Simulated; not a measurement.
# Ba2Te2, a composed functional: a self-consistent calculation at fixed positions

Program: an electronic-structure code (development build), plane waves with its own PAW datasets. The cell is a known structure type with other elements put in, at an estimated volume, with no exact symmetry. It was generated, and needn't be a real material.

## Input

Lengths are in Å, energies in eV and positions fractional. Keys for the starting density, mixing and convergence are left out.

```yaml
crystal:
  lattice:
    - [-3.39690553, 6.82605992, 3.45154622]
    - [3.37447625, 0.00280733, 3.42350127]
    - [3.35228075, 3.37821565, 0.02500283]
  atoms:
    - { symbol: Ba, position: [0.00582, 0.011825, 0.98744] }
    - { symbol: Ba, position: [0.497862, 0.488951, 0.997282] }
    - { symbol: Te, position: [0.247749, 0.749935, 0.490544] }
    - { symbol: Te, position: [0.758574, 0.269222, 0.500493] }
kpoints:
  mp_grid: { grid: [3, 5, 5], shift: [0.0, 0.0, 0.5] }
magnetization:
  spin_polarized: false
scf:
  occupations: { method: gaussian, width: 0.114 }
  lower_state_search: "off"
hamiltonian:
  pseudopotentials: { kind: paw }
  xc: { exchange: { rpw86: 0.52, rpbe: 0.48 }, correlation: lyp }
basis:
  ecutwfc: 420
```

## Result

- Free energy: -25977.3848 eV per cell, -6494.3462 eV per atom (its zero depends on the PAW datasets)
- Energy extrapolated to zero smearing: -25977.3848 eV per cell
- Valence electrons: 52
- k-points at the start of the run: 38
- Spin: not polarised

Electrons near each atom are the smooth valence density's integral over a sphere (radii in Å: Ba 1.40, Te 1.40). The spheres may overlap, only waves up to 11 Å⁻¹ are summed, and the values aren't ionic charges.

| Atom | Electrons |
|---|---|
| Ba 1 | 7.40 |
| Ba 2 | 7.38 |
| Te 3 | 14.31 |
| Te 4 | 14.29 |

Long-wave Fourier components of the smooth valence density, as its integral over the cell times exp(-iG·r), in electrons:

| h k l | d, Å | Re | Im |
|---|---|---|---|
| 1 0 0 | 7.885 | 1.01 | -0.42 |
| 0 1 0 | 4.109 | -1.44 | -0.68 |
| 1 0 1 | 4.069 | -1.55 | 0.05 |
| 0 1 1 | 4.068 | 2.21 | -0.51 |
| 2 0 0 | 3.942 | -13.0 | 0.69 |
| 1 1 1 | 3.925 | -12.9 | 1.54 |
| 1 -1 0 | 3.921 | -13.0 | -1.03 |
| 0 0 1 | 3.887 | -13.0 | -0.17 |
| 1 1 0 | 3.418 | 29.4 | -1.81 |
| 2 0 1 | 3.395 | 29.3 | -0.04 |
| 1 -1 -1 | 3.369 | 29.2 | -0.21 |
| 2 1 1 | 3.138 | -3.09 | -0.45 |
| 2 -1 0 | 3.116 | -0.13 | 0.16 |
| 1 0 -1 | 3.099 | -0.07 | -0.40 |

This state isn't known to be the ground state.
